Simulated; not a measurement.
# VO4, PBE: a self-consistent calculation at fixed positions

Program: an electronic-structure code (development build), plane waves with its own PAW datasets. The system is an isolated atom, molecule or cluster in a periodic box.

## Input

Lengths are in Å, energies in eV and positions fractional. Keys for the starting density, mixing and convergence are left out.

```yaml
crystal:
  lattice:
    - [11.256886, 0.0, 0.0]
    - [0.0, 11.256886, 0.0]
    - [0.0, 0.0, 11.256886]
  atoms:
    - { symbol: V, position: [0.5, 0.5, 0.5], spin: 2 }
    - { symbol: O, position: [0.383838028, 0.5, 0.419119679] }
    - { symbol: O, position: [0.5, 0.616161972, 0.580880321] }
    - { symbol: O, position: [0.5, 0.383838028, 0.580880321] }
    - { symbol: O, position: [0.616161972, 0.5, 0.419119679] }
kpoints:
  mp_grid: { grid: [1, 1, 1], shift: [0.0, 0.0, 0.0] }
magnetization:
  spin_polarized: true
scf:
  occupations: { method: gaussian, width: 0.0481 }
hamiltonian:
  pseudopotentials: { kind: paw }
  xc: pbe
basis:
  ecutwfc: 420
```

## Result

- Free energy: -5174.3318 eV per cell, -1034.8664 eV per atom (its zero depends on the PAW datasets)
- Energy extrapolated to zero smearing: -5174.3318 eV per cell
- Valence electrons: 37
- k-points at the start of the run: 1
- Spin: collinear
- Total spin moment of the cell: about 3.0 μB

Electrons near each atom are the smooth valence density's integral over a sphere (radii in Å: V 1.40, O 0.95). The spheres may overlap, only waves up to 11 Å⁻¹ are summed, and the values aren't ionic charges. The spin moments are the program's own, from other spheres that don't overlap.

| Atom | Electrons | Spin moment, μB |
|---|---|---|
| V 1 | 16.81 | -0.17 |
| O 2 | 5.57 | 0.61 |
| O 3 | 5.57 | 0.61 |
| O 4 | 5.57 | 0.61 |
| O 5 | 5.57 | 0.61 |

Long-wave Fourier components of the smooth valence density, as its integral over the cell times exp(-iG·r), in electrons:

| h k l | d, Å | Re | Im |
|---|---|---|---|
| 0 0 1 | 11.257 | -32.9 | 0.00 |
| 0 1 0 | 11.257 | -32.9 | 0.00 |
| 1 0 0 | 11.257 | -32.9 | 0.00 |
| 0 1 1 | 7.960 | 29.3 | 1.48 |
| 0 1 -1 | 7.960 | 29.3 | -1.48 |
| 1 0 1 | 7.960 | 29.3 | -1.48 |
| 1 0 -1 | 7.960 | 29.3 | 1.48 |
| 1 1 0 | 7.960 | 28.9 | 0.00 |
| 1 -1 0 | 7.960 | 28.9 | 0.00 |
| 1 1 1 | 6.499 | -26.0 | 0.00 |
| 1 1 -1 | 6.499 | -26.0 | 0.00 |
| 1 -1 1 | 6.499 | -26.0 | 0.00 |
| 1 -1 -1 | 6.499 | -26.0 | 0.00 |
| 0 0 2 | 5.628 | 22.5 | 0.00 |

This state isn't known to be the ground state.
